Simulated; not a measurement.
# Hg2CuHf, PBE0: a self-consistent calculation at fixed positions

Program: an electronic-structure code (development build), plane waves with its own PAW datasets. The cell is strained, with displaced atoms. It was generated, and needn't be a real material.

## Input

Lengths are in Å, energies in eV and positions fractional. Keys for the starting density, mixing and convergence are left out.

```yaml
crystal:
  lattice:
    - [-0.006377, 3.487547, 3.503791]
    - [3.485471, -0.007596, 3.50501]
    - [3.481808, 3.485102, -0.003933]
  atoms:
    - { symbol: Hg, position: [0.952733, 0.034796, 0.991627] }
    - { symbol: Hg, position: [0.80265, 0.787474, 0.762407] }
    - { symbol: Cu, position: [0.49157, 0.490793, 0.529309], spin: 1.0 }
    - { symbol: Hf, position: [0.204159, 0.282039, 0.261742] }
kpoints:
  mp_grid: { grid: [3, 3, 3], shift: [0, 0, 0] }
magnetization:
  spin_polarized: true
scf:
  occupations: { method: fermi_dirac }
  lower_state_search: full
hamiltonian:
  pseudopotentials: { kind: paw }
  xc: pbe0
basis:
  ecutwfc: 420
```

## Result

The hybrid ran on the mesh above. Its free energy and density were then corrected to a 5×5×5 mesh, by adding the change that a PBE run showed between the two meshes.

- Free energy: -49969.8755 eV per cell, -12492.4689 eV per atom (its zero depends on the PAW datasets)
- Valence electrons: 85
- Spin: collinear
- Total spin moment of the cell: about 0.1 μB

Electrons near each atom are the smooth valence density's integral over a sphere (radii in Å: Hg 1.40, Cu 1.40, Hf 1.40). The spheres may overlap, only waves up to 11 Å⁻¹ are summed, and the values aren't ionic charges. The spin moments are the program's own, from other spheres that don't overlap.

| Atom | Electrons | Spin moment, μB |
|---|---|---|
| Hg 1 | 18.76 | 0.01 |
| Hg 2 | 18.65 | 0.01 |
| Cu 3 | 18.34 | 0.01 |
| Hf 4 | 23.60 | 0.04 |

Long-wave Fourier components of the smooth valence density, as its integral over the cell times exp(-iG·r), in electrons:

| h k l | d, Å | Re | Im |
|---|---|---|---|
| 0 1 0 | 4.040 | -1.90 | -9.24 |
| 1 0 0 | 4.038 | 8.99 | -1.38 |
| 0 0 1 | 4.034 | -1.12 | -1.20 |
| 1 1 1 | 4.028 | -10.6 | 11.2 |
| 1 1 0 | 3.506 | -1.17 | 8.66 |
| 1 0 1 | 3.490 | -2.65 | 4.25 |
| 0 1 1 | 3.487 | -2.20 | 5.16 |
| 0 1 -1 | 2.475 | 47.7 | -3.10 |
| 1 0 -1 | 2.473 | 46.7 | 8.28 |
| 2 1 1 | 2.472 | 42.5 | -0.12 |
| 1 2 1 | 2.471 | 44.7 | -11.8 |
| 1 -1 0 | 2.470 | 45.6 | 11.0 |
| 1 1 2 | 2.463 | 45.4 | -9.18 |
| 1 2 0 | 2.113 | -8.00 | 3.84 |

This state isn't known to be the ground state.
